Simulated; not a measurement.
# Ni6TaCa4, a composed functional: a self-consistent calculation at fixed positions

Program: an electronic-structure code (development build), plane waves with its own PAW datasets. The cell is a stack of two films. It was generated, and needn't be a real material.

## Input

Lengths are in Å, energies in eV and positions fractional. Keys for the starting density, mixing and convergence are left out.

```yaml
crystal:
  lattice:
    - [3.357394, 0.015706, 0.013716]
    - [0.015706, 3.367124, -0.022647]
    - [0.08047, -0.132863, 19.688451]
  atoms:
    - { symbol: Ni, position: [0.619298, 0.619072, 0.146311] }
    - { symbol: Ni, position: [0.632701, 0.673234, 0.026967] }
    - { symbol: Ta, position: [0.133487, 0.075745, 0.099966] }
    - { symbol: Ni, position: [0.515954, 0.531678, 0.346853] }
    - { symbol: Ni, position: [0.51701, 0.511795, 0.531921] }
    - { symbol: Ni, position: [0.530031, 0.494806, 0.741618] }
    - { symbol: Ni, position: [0.464039, 0.498884, 0.922198] }
    - { symbol: Ca, position: [0.007052, 0.997504, 0.247166] }
    - { symbol: Ca, position: [0.989803, 0.022006, 0.438169] }
    - { symbol: Ca, position: [0.963587, 0.013906, 0.639507] }
    - { symbol: Ca, position: [0.047999, 0.025914, 0.827571] }
kpoints:
  mp_grid: { grid: [5, 5, 1], shift: [0.5, 0.0, 0.0] }
magnetization:
  spin_polarized: false
scf:
  occupations: { method: fermi_dirac, width: 0.0159 }
  lower_state_search: "off"
hamiltonian:
  pseudopotentials: { kind: paw }
  xc:
    exchange: { pbe: { weight: 1.0, kappa: 0.604, mu: 0.1666 } }
    correlation: { pbe: { weight: 1.0, beta: 0.0402 } }
basis:
  ecutwfc: 420
```

## Result

- Free energy: -52028.7329 eV per cell, -4729.8848 eV per atom (its zero depends on the PAW datasets)
- Energy extrapolated to zero smearing: -52028.7273 eV per cell
- Valence electrons: 161
- k-points at the start of the run: 13
- Spin: not polarised

Electrons near each atom are the smooth valence density's integral over a sphere (radii in Å: Ni 1.38, Ta 1.40, Ca 1.40). The spheres may overlap, only waves up to 11 Å⁻¹ are summed, and the values aren't ionic charges.

| Atom | Electrons |
|---|---|
| Ni 1 | 17.99 |
| Ni 2 | 17.63 |
| Ta 3 | 11.18 |
| Ni 4 | 17.31 |
| Ni 5 | 17.25 |
| Ni 6 | 17.32 |
| Ni 7 | 17.28 |
| Ca 8 | 8.59 |
| Ca 9 | 8.54 |
| Ca 10 | 8.47 |
| Ca 11 | 8.54 |

Long-wave Fourier components of the smooth valence density, as its integral over the cell times exp(-iG·r), in electrons:

| h k l | d, Å | Re | Im |
|---|---|---|---|
| 0 0 1 | 19.687 | 15.3 | -6.90 |
| 0 0 2 | 9.843 | 8.45 | -7.14 |
| 0 0 3 | 6.562 | -2.40 | -15.7 |
| 0 0 4 | 4.922 | -2.77 | -7.55 |
| 0 0 5 | 3.937 | -15.8 | 31.4 |
| 0 1 0 | 3.367 | -43.2 | 20.2 |
| 1 0 0 | 3.357 | -47.7 | 17.1 |
| 0 1 -1 | 3.326 | -15.6 | 18.7 |
| 1 0 1 | 3.314 | -1.43 | 1.23 |
| 0 1 1 | 3.311 | 7.64 | 8.53 |
| 1 0 -1 | 3.305 | -14.3 | 7.86 |
| 0 0 6 | 3.281 | 0.87 | -9.62 |
| 0 1 -2 | 3.199 | -18.5 | 17.0 |
| 1 0 2 | 3.186 | -0.13 | -2.51 |

This state isn't known to be the ground state.
